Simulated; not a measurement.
# PbO3Ir, B3LYP5: a self-consistent calculation at fixed positions

Program: an electronic-structure code (development build), plane waves with its own PAW datasets. The cell is a known structure type with other elements put in, at an estimated volume. It was generated, and needn't be a real material.

## Input

Lengths are in Å, energies in eV and positions fractional. Keys for the starting density, mixing and convergence are left out.

```yaml
crystal:
  lattice:
    - [2.913072, 2.916534, 0.0]
    - [2.913072, -2.916534, 0.0]
    - [0.0, 0.0, -4.089182]
  atoms:
    - { symbol: Pb, position: [0.0, 0.0, 0.0] }
    - { symbol: O, position: [0.482, 0.038, 0.5] }
    - { symbol: O, position: [0.962, 0.518, 0.5] }
    - { symbol: O, position: [0.48, 0.52, 0.0] }
    - { symbol: Ir, position: [0.469, 0.531, 0.5] }
kpoints:
  mp_grid: { grid: [3, 3, 3], shift: [0, 0, 0] }
magnetization:
  spin_polarized: false
scf:
  occupations: { method: fermi_dirac }
hamiltonian:
  pseudopotentials: { kind: paw }
  xc: b3lyp5
basis:
  ecutwfc: 420
```

## Result

The hybrid ran on the mesh above. Its free energy and density were then corrected to a 5×5×5 mesh, by adding the change that a BLYP run showed between the two meshes.

- Free energy: -25553.3884 eV per cell, -5110.6777 eV per atom (its zero depends on the PAW datasets)
- Valence electrons: 49
- k-points at the start of the run: 8
- Spin: not polarised

Electrons near each atom are the smooth valence density's integral over a sphere (radii in Å: Pb 1.40, O 0.95, Ir 1.40). The spheres may overlap, only waves up to 11 Å⁻¹ are summed, and the values aren't ionic charges.

| Atom | Electrons |
|---|---|
| Pb 1 | 11.67 |
| O 2 | 5.66 |
| O 3 | 5.66 |
| O 4 | 5.67 |
| Ir 5 | 16.01 |

Long-wave Fourier components of the smooth valence density, as its integral over the cell times exp(-iG·r), in electrons:

| h k l | d, Å | Re | Im |
|---|---|---|---|
| 0 1 0 | 4.122 | -7.78 | 2.38 |
| 1 0 0 | 4.122 | -7.78 | -2.38 |
| 0 0 1 | 4.089 | -7.93 | 0.00 |
| 1 -1 0 | 2.917 | 11.9 | 1.66 |
| 1 1 0 | 2.913 | 12.3 | 0.00 |
| 0 1 1 | 2.903 | 12.1 | -0.73 |
| 0 1 -1 | 2.903 | 12.1 | -0.73 |
| 1 0 1 | 2.903 | 12.1 | 0.73 |
| 1 0 -1 | 2.903 | 12.1 | 0.73 |
| 1 -1 1 | 2.374 | 9.27 | 0.62 |
| 1 -1 -1 | 2.374 | 9.27 | 0.62 |
| 1 1 1 | 2.373 | 9.20 | 0.00 |
| 1 1 -1 | 2.373 | 9.20 | 0.00 |
| 0 2 0 | 2.061 | 18.9 | -5.20 |

This state isn't known to be the ground state.
